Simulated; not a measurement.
# Ru8Ga4K2, a composed functional: a self-consistent calculation at fixed positions

Program: an electronic-structure code (development build), plane waves with its own PAW datasets. The cell is a known structure type with other elements put in, at an estimated volume. It was generated, and needn't be a real material.

## Input

Lengths are in Å, energies in eV and positions fractional. Keys for the starting density, mixing and convergence are left out.

```yaml
crystal:
  lattice:
    - [-3.97448016, 3.97448016, 3.83732718]
    - [3.97448016, -3.97448016, 3.83732718]
    - [3.97448016, 3.97448016, -3.83732718]
  atoms:
    - { symbol: Ru, position: [0.98457, 0.48457, 0.79966] }
    - { symbol: Ru, position: [0.48457, 0.68491, 0.5] }
    - { symbol: Ru, position: [0.68491, 0.18491, 0.20034] }
    - { symbol: Ru, position: [0.18491, 0.98457, 0.5] }
    - { symbol: Ru, position: [0.51543, 0.31509, 0.5] }
    - { symbol: Ru, position: [0.01543, 0.51543, 0.20034] }
    - { symbol: Ru, position: [0.81509, 0.01543, 0.5] }
    - { symbol: Ru, position: [0.31509, 0.81509, 0.79966] }
    - { symbol: Ga, position: [0.6466, 0.1466, 0.7932] }
    - { symbol: Ga, position: [0.1466, 0.3534, 0.5] }
    - { symbol: Ga, position: [0.3534, 0.8534, 0.2068] }
    - { symbol: Ga, position: [0.8534, 0.6466, 0.5] }
    - { symbol: K, position: [0.25, 0.25, 0.0] }
    - { symbol: K, position: [0.75, 0.75, 0.0] }
kpoints:
  mp_grid: { grid: [3, 3, 3], shift: [0.5, 0.5, 0.5] }
magnetization:
  spin_polarized: false
scf:
  occupations: { method: fermi_dirac, width: 0.012 }
  lower_state_search: "off"
hamiltonian:
  pseudopotentials: { kind: paw }
  xc: { exchange: { pbe: 0.65, slater: 0.35 }, correlation: pbesol }
basis:
  ecutwfc: 420
```

## Result

- Free energy: -64657.4210 eV per cell, -4618.3872 eV per atom (its zero depends on the PAW datasets)
- Energy extrapolated to zero smearing: -64657.4171 eV per cell
- Valence electrons: 198
- k-points at the start of the run: 6
- Spin: not polarised

Electrons near each atom are the smooth valence density's integral over a sphere (radii in Å: Ru 1.40, Ga 1.40, K 1.40). The spheres may overlap, only waves up to 11 Å⁻¹ are summed, and the values aren't ionic charges.

| Atom | Electrons |
|---|---|
| Ru 1 | 15.26 |
| Ru 2 | 15.26 |
| Ru 3 | 15.26 |
| Ru 4 | 15.26 |
| Ru 5 | 15.26 |
| Ru 6 | 15.26 |
| Ru 7 | 15.26 |
| Ru 8 | 15.26 |
| Ga 9 | 12.36 |
| Ga 10 | 12.36 |
| Ga 11 | 12.36 |
| Ga 12 | 12.36 |
| K 13 | 8.02 |
| K 14 | 8.02 |

Long-wave Fourier components of the smooth valence density, as its integral over the cell times exp(-iG·r), in electrons:

| h k l | d, Å | Re | Im |
|---|---|---|---|
| 0 0 1 | 5.621 | -40.0 | 0.00 |
| 1 -1 0 | 5.621 | -40.0 | 0.00 |
| 1 -1 1 | 3.974 | -27.8 | 0.00 |
| 1 -1 -1 | 3.974 | -27.8 | 0.00 |
| 1 1 -1 | 3.837 | -16.5 | 0.00 |
| 0 1 1 | 3.226 | -3.13 | 0.00 |
| 0 1 -2 | 3.226 | 3.13 | 0.00 |
| 1 0 1 | 3.226 | 3.13 | 0.00 |
| 1 0 -2 | 3.226 | -3.13 | 0.00 |
| 1 -2 0 | 3.226 | 3.13 | 0.00 |
| 1 -2 1 | 3.226 | -3.13 | 0.00 |
| 2 -1 0 | 3.226 | -3.13 | 0.00 |
| 2 -1 -1 | 3.226 | 3.13 | 0.00 |
| 0 2 -1 | 3.169 | -10.7 | 0.00 |

This state isn't known to be the ground state.
